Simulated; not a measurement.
# BaNiYb2O5, PBE: a self-consistent calculation at fixed positions

Program: an electronic-structure code (development build), plane waves with its own PAW datasets. The cell is a known structure type with other elements put in, then strained and with its atoms displaced. It was generated, and needn't be a real material.

## Input

Lengths are in Å, energies in eV and positions fractional. Keys for the starting density, mixing and convergence are left out.

```yaml
crystal:
  lattice:
    - [0.01354, 5.664892, -0.007641]
    - [3.433329, 0.008708, -0.093095]
    - [1.865461, 2.844296, -5.860977]
  atoms:
    - { symbol: Ba, position: [3.0e-06, 0.96257, 0.019731] }
    - { symbol: Ni, position: [0.497964, 0.471616, 0.048949] }
    - { symbol: Yb, position: [0.69167, 0.19422, 0.613688] }
    - { symbol: Yb, position: [0.347483, 0.767935, 0.369263] }
    - { symbol: O, position: [0.121482, 0.379384, 0.299512] }
    - { symbol: O, position: [0.614914, 0.405546, 0.283471] }
    - { symbol: O, position: [0.883117, 0.638254, 0.710136] }
    - { symbol: O, position: [0.424317, 0.659539, 0.695191] }
    - { symbol: O, position: [0.494828, 0.990011, 0.98693] }
kpoints:
  mp_grid: { grid: [4, 6, 3], shift: [0.5, 0.0, 0.0] }
magnetization:
  spin_polarized: false
scf:
  occupations: { method: fermi_dirac }
  lower_state_search: "off"
hamiltonian:
  pseudopotentials: { kind: paw }
  xc: pbe
basis:
  ecutwfc: 420
```

## Result

- Free energy: -42222.8632 eV per cell, -4691.4292 eV per atom (its zero depends on the PAW datasets)
- Energy extrapolated to zero smearing: -42222.6332 eV per cell
- Valence electrons: 106
- k-points at the start of the run: 36
- Spin: not polarised

Electrons near each atom are the smooth valence density's integral over a sphere (radii in Å: Ba 1.40, Ni 1.38, Yb 1.40, O 0.95). The spheres may overlap, only waves up to 11 Å⁻¹ are summed, and the values aren't ionic charges.

| Atom | Electrons |
|---|---|
| Ba 1 | 7.48 |
| Ni 2 | 18.99 |
| Yb 3 | 22.38 |
| Yb 4 | 22.65 |
| O 5 | 5.70 |
| O 6 | 5.82 |
| O 7 | 5.62 |
| O 8 | 5.68 |
| O 9 | 5.90 |

Long-wave Fourier components of the smooth valence density, as its integral over the cell times exp(-iG·r), in electrons:

| h k l | d, Å | Re | Im |
|---|---|---|---|
| 0 0 1 | 5.805 | -8.24 | -7.07 |
| 1 0 1 | 5.096 | -26.5 | 3.96 |
| 1 0 0 | 5.086 | -35.0 | 2.94 |
| 0 1 1 | 3.337 | 2.67 | 7.04 |
| 0 1 0 | 3.244 | -10.4 | 1.44 |
| 1 0 2 | 3.199 | 18.6 | 5.83 |
| 1 0 -1 | 3.192 | 19.3 | -8.74 |
| 1 1 1 | 2.940 | -19.0 | -3.55 |
| 1 -1 0 | 2.928 | -17.0 | 4.78 |
| 0 0 2 | 2.902 | 4.36 | -8.23 |
| 2 0 1 | 2.832 | 33.2 | -7.26 |
| 1 1 2 | 2.672 | 30.7 | -3.67 |
| 1 -1 -1 | 2.660 | 25.8 | -3.09 |
| 0 1 2 | 2.635 | -17.2 | -1.77 |

This state isn't known to be the ground state.
